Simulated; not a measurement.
# Tb3Pd2Tl3Pt, PBE: a self-consistent calculation at fixed positions

Program: an electronic-structure code (development build), plane waves with its own PAW datasets. The cell is a crystal's, with a point defect. It was generated, and needn't be a real material.

## Input

Lengths are in Å, energies in eV and positions fractional. Keys for the starting density, mixing and convergence are left out.

```yaml
crystal:
  lattice:
    - [3.849277, 6.672117, 0.002486]
    - [-3.842853, 6.668408, -0.001758]
    - [0.002065, 0.000205, 3.744637]
  atoms:
    - { symbol: Tb, position: [0.578807, 0.431647, 0.480655] }
    - { symbol: Tb, position: [0.414948, 0.999423, 0.476654] }
    - { symbol: Tb, position: [0.024788, 0.569887, 0.533149] }
    - { symbol: Pd, position: [0.99656, 0.001461, 0.467109] }
    - { symbol: Tl, position: [0.260597, 0.729971, 0.996238] }
    - { symbol: Tl, position: [0.758398, 0.997154, 0.990884] }
    - { symbol: Tl, position: [0.026272, 0.22637, 0.004087] }
    - { symbol: Pd, position: [0.32837, 0.343985, 0.9708] }
    - { symbol: Pt, position: [0.671333, 0.70903, 0.952833] }
kpoints:
  mp_grid: { grid: [3, 3, 5], shift: [0.5, 0.0, 0.0] }
magnetization:
  spin_polarized: false
scf:
  occupations: { method: fermi_dirac }
  lower_state_search: "off"
hamiltonian:
  pseudopotentials: { kind: paw }
  xc: pbe
basis:
  ecutwfc: 420
```

## Result

- Free energy: -90622.0115 eV per cell, -10069.1124 eV per atom (its zero depends on the PAW datasets)
- Energy extrapolated to zero smearing: -90620.7753 eV per cell
- Valence electrons: 150
- k-points at the start of the run: 23
- Spin: not polarised

Electrons near each atom are the smooth valence density's integral over a sphere (radii in Å: Tb 1.40, Pd 1.40, Tl 1.40, Pt 1.40). The spheres may overlap, only waves up to 11 Å⁻¹ are summed, and the values aren't ionic charges.

| Atom | Electrons |
|---|---|
| Tb 1 | 16.89 |
| Tb 2 | 16.97 |
| Tb 3 | 16.98 |
| Pd 4 | 17.57 |
| Tl 5 | 11.53 |
| Tl 6 | 11.56 |
| Tl 7 | 11.52 |
| Pd 8 | 17.44 |
| Pt 9 | 17.07 |

Long-wave Fourier components of the smooth valence density, as its integral over the cell times exp(-iG·r), in electrons:

| h k l | d, Å | Re | Im |
|---|---|---|---|
| 1 1 0 | 6.670 | -3.30 | 4.00 |
| 1 0 0 | 6.667 | -0.77 | -4.89 |
| 0 1 0 | 6.661 | 0.94 | 2.34 |
| 2 1 0 | 3.851 | 14.6 | 8.44 |
| 1 2 0 | 3.848 | 10.9 | -16.1 |
| 1 -1 0 | 3.846 | 18.2 | 1.77 |
| 0 0 1 | 3.745 | -2.07 | 3.16 |
| 2 2 0 | 3.335 | 21.7 | 1.26 |
| 2 0 0 | 3.333 | 16.0 | -2.90 |
| 0 2 0 | 3.330 | 19.1 | 1.57 |
| 1 0 1 | 3.266 | -7.67 | -0.16 |
| 0 1 -1 | 3.265 | -0.75 | 7.98 |
| 1 1 1 | 3.265 | -12.9 | -4.33 |
| 1 1 -1 | 3.265 | -7.47 | 11.7 |

This state isn't known to be the ground state.
